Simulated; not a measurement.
# Bi4Au4, LDA: a self-consistent calculation at fixed positions

Program: an electronic-structure code (development build), plane waves with its own PAW datasets. The cell is a known structure type with other elements put in, then strained and with its atoms displaced. It was generated, and needn't be a real material.

## Input

Lengths are in Å, energies in eV and positions fractional. Keys for the starting density, mixing and convergence are left out.

```yaml
crystal:
  lattice:
    - [5.302523, -0.001675, 0.005891]
    - [-0.001365, 4.33031, 0.004947]
    - [0.00893, 0.009199, 8.063834]
  atoms:
    - { symbol: Bi, position: [0.24987, 0.477192, 0.170649] }
    - { symbol: Bi, position: [0.755035, 0.513756, 0.815763] }
    - { symbol: Au, position: [0.255395, 0.008522, 0.425137] }
    - { symbol: Au, position: [0.73999, 0.991672, 0.589831] }
    - { symbol: Bi, position: [0.260741, 0.995629, 0.765365] }
    - { symbol: Bi, position: [0.764128, 0.003425, 0.236663] }
    - { symbol: Au, position: [0.987594, 0.493534, 0.49649] }
    - { symbol: Au, position: [0.494754, 0.500818, 0.505068] }
kpoints:
  mp_grid: { grid: [4, 4, 3], shift: [0.0, 0.5, 0.0] }
magnetization:
  spin_polarized: false
scf:
  occupations: { method: fermi_dirac, width: 0.0192 }
  lower_state_search: "off"
hamiltonian:
  pseudopotentials: { kind: paw }
  xc: lda
basis:
  ecutwfc: 420
```

## Result

- Free energy: -99801.7536 eV per cell, -12475.2192 eV per atom (its zero depends on the PAW datasets)
- Energy extrapolated to zero smearing: -99801.7513 eV per cell
- Valence electrons: 136
- k-points at the start of the run: 24
- Spin: not polarised

Electrons near each atom are the smooth valence density's integral over a sphere (radii in Å: Bi 1.40, Au 1.40). The spheres may overlap, only waves up to 11 Å⁻¹ are summed, and the values aren't ionic charges.

| Atom | Electrons |
|---|---|
| Bi 1 | 12.81 |
| Bi 2 | 12.89 |
| Au 3 | 18.23 |
| Au 4 | 18.25 |
| Bi 5 | 12.82 |
| Bi 6 | 12.78 |
| Au 7 | 18.22 |
| Au 8 | 18.27 |

Long-wave Fourier components of the smooth valence density, as its integral over the cell times exp(-iG·r), in electrons:

| h k l | d, Å | Re | Im |
|---|---|---|---|
| 0 0 1 | 8.064 | -51.6 | 2.10 |
| 1 0 0 | 5.303 | -0.96 | 0.67 |
| 1 0 1 | 4.435 | -11.3 | -3.38 |
| 1 0 -1 | 4.426 | 14.1 | 1.54 |
| 0 1 0 | 4.330 | 0.06 | -1.08 |
| 0 0 2 | 4.032 | 10.7 | -2.46 |
| 0 1 1 | 3.819 | -6.34 | 0.78 |
| 0 1 -1 | 3.811 | 0.10 | -0.34 |
| 1 -1 0 | 3.355 | 1.60 | -0.07 |
| 1 1 0 | 3.353 | -4.18 | -1.29 |
| 1 0 2 | 3.213 | 9.82 | -0.98 |
| 1 0 -2 | 3.206 | -11.7 | -4.24 |
| 1 1 1 | 3.099 | 19.8 | 1.49 |
| 1 -1 -1 | 3.098 | -18.1 | 2.48 |

This state isn't known to be the ground state.
